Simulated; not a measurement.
# YRbS2, PBE: a self-consistent calculation at fixed positions

Program: an electronic-structure code (development build), plane waves with its own PAW datasets. The cell matches entry 2105804 of the Crystallography Open Database, at 1.008 times its volume per atom.

## Input

Lengths are in Å, energies in eV and positions fractional. Keys for the starting density, mixing and convergence are left out.

```yaml
crystal:
  lattice:
    - [4.055545, 0.0, 0.0]
    - [-2.027772, 3.512212, 0.0]
    - [-2.027772, 1.170737, 7.629867]
  atoms:
    - { symbol: "Y", position: [0.5, 0.5, 0.5] }
    - { symbol: Rb, position: [0.0, 0.0, 0.0] }
    - { symbol: S, position: [0.2309, 0.7691, 0.6927] }
    - { symbol: S, position: [0.7691, 0.2309, 0.3073] }
kpoints:
  mp_grid: { grid: [5, 5, 3], shift: [0.0, 0.0, 0.0] }
magnetization:
  spin_polarized: false
scf:
  occupations: { method: fermi_dirac }
  lower_state_search: "off"
hamiltonian:
  pseudopotentials: { kind: paw }
  xc: pbe
basis:
  ecutwfc: 420
```

## Result

- Free energy: -8927.6684 eV per cell, -2231.9171 eV per atom (its zero depends on the PAW datasets)
- Energy extrapolated to zero smearing: -8927.6684 eV per cell
- Valence electrons: 32
- k-points at the start of the run: 24
- Spin: not polarised

Electrons near each atom are the smooth valence density's integral over a sphere (radii in Å: Y 1.40, Rb 1.40, S 1.32). The spheres may overlap, only waves up to 11 Å⁻¹ are summed, and the values aren't ionic charges.

| Atom | Electrons |
|---|---|
| Y 1 | 8.81 |
| Rb 2 | 7.48 |
| S 3 | 5.39 |
| S 4 | 5.39 |

Long-wave Fourier components of the smooth valence density, as its integral over the cell times exp(-iG·r), in electrons:

| h k l | d, Å | Re | Im |
|---|---|---|---|
| 0 0 1 | 7.630 | -5.57 | 0.00 |
| 0 0 2 | 3.815 | 6.24 | 0.00 |
| 0 1 0 | 3.472 | -0.26 | 0.00 |
| 1 -1 -1 | 3.472 | -0.26 | 0.00 |
| 1 0 0 | 3.472 | -0.26 | 0.00 |
| 0 1 1 | 3.358 | 4.37 | 0.00 |
| 1 -1 0 | 3.358 | 4.37 | 0.00 |
| 1 0 -1 | 3.358 | 4.37 | 0.00 |
| 0 1 -1 | 2.993 | 14.2 | 0.00 |
| 1 -1 -2 | 2.993 | 14.2 | 0.00 |
| 1 0 1 | 2.993 | 14.2 | 0.00 |
| 0 1 2 | 2.787 | 1.61 | 0.00 |
| 1 0 -2 | 2.787 | 1.61 | 0.00 |
| 1 -1 1 | 2.787 | 1.61 | 0.00 |

This state isn't known to be the ground state.
